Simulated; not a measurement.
# Os2, RPBE +U with spin-orbit coupling: a self-consistent calculation at fixed positions

Program: an electronic-structure code (development build), plane waves with its own PAW datasets. The cell is a known structure type with other elements put in, then strained and with its atoms displaced. It was generated, and needn't be a real material.

## Input

Lengths are in Å, energies in eV and positions fractional. Keys for the starting density, mixing and convergence are left out.

```yaml
crystal:
  lattice:
    - [1.340854, 2.296455, -0.030455]
    - [-1.446569, 2.35749, -0.086096]
    - [0.090854, -0.109878, 4.507819]
  atoms:
    - { symbol: Os, position: [0.389518, 0.319557, 0.290911], spin: 2, spin_axis: [0.02014, -0.02436, 0.9995] }
    - { symbol: Os, position: [0.65845, 0.784967, 0.786914], spin: 2, spin_axis: [0.02014, -0.02436, 0.9995] }
kpoints:
  mp_grid: { grid: [8, 7, 4], shift: [0.0, 0.0, 0.0] }
magnetization:
  noncollinear: true
  spin_orbit: true
scf:
  occupations: { method: fermi_dirac }
hamiltonian:
  pseudopotentials: { kind: paw_fr }
  xc: rpbe
  hubbard:
    projectors: all-electron-ortho-atomic
    sites: [{ species: Os, l: d, u_eff: 2.08 }]
basis:
  ecutwfc: 420
```

## Result

- Free energy: -22849.0426 eV per cell, -11424.5213 eV per atom (its zero depends on the PAW datasets)
- Energy extrapolated to zero smearing: -22849.0100 eV per cell
- Valence electrons: 32
- k-points at the start of the run: 114
- Spin: spinor wavefunctions, with every site's spin moment under 0.01 μB

Electrons near each atom are the smooth valence density's integral over a sphere (radii in Å: Os 1.40). The spheres may overlap, only waves up to 11 Å⁻¹ are summed, and the values aren't ionic charges.

| Atom | Electrons |
|---|---|
| Os 1 | 15.09 |
| Os 2 | 15.09 |

Eigenvalues of the Hubbard occupation matrices (spin and orbital together):

- Os 1 5d: 0.62 0.62 0.64 0.64 0.67 0.67 0.75 0.75 0.77 0.77
- Os 2 5d: 0.62 0.62 0.64 0.64 0.67 0.67 0.75 0.75 0.77 0.77

Long-wave Fourier components of the smooth valence density, as its integral over the cell times exp(-iG·r), in electrons:

| h k l | d, Å | Re | Im |
|---|---|---|---|
| 0 0 1 | 4.501 | -0.31 | 0.08 |
| 0 1 0 | 2.435 | -1.39 | 0.47 |
| 1 0 0 | 2.344 | -8.69 | 1.32 |
| 1 1 0 | 2.323 | -7.78 | 4.04 |
| 0 0 2 | 2.251 | -11.0 | 5.83 |
| 0 1 -1 | 2.196 | 11.9 | -1.00 |
| 1 1 -1 | 2.106 | -7.91 | 1.89 |
| 0 1 1 | 2.091 | -9.14 | 5.90 |
| 1 0 1 | 2.086 | -7.44 | 3.11 |
| 1 0 -1 | 2.072 | 8.10 | 0.76 |
| 1 1 1 | 2.025 | 5.79 | -5.11 |
| 0 1 -2 | 1.703 | 0.65 | 0.11 |
| 1 1 -2 | 1.657 | 4.62 | 0.05 |
| 1 0 2 | 1.630 | 3.52 | -2.62 |

This state isn't known to be the ground state.
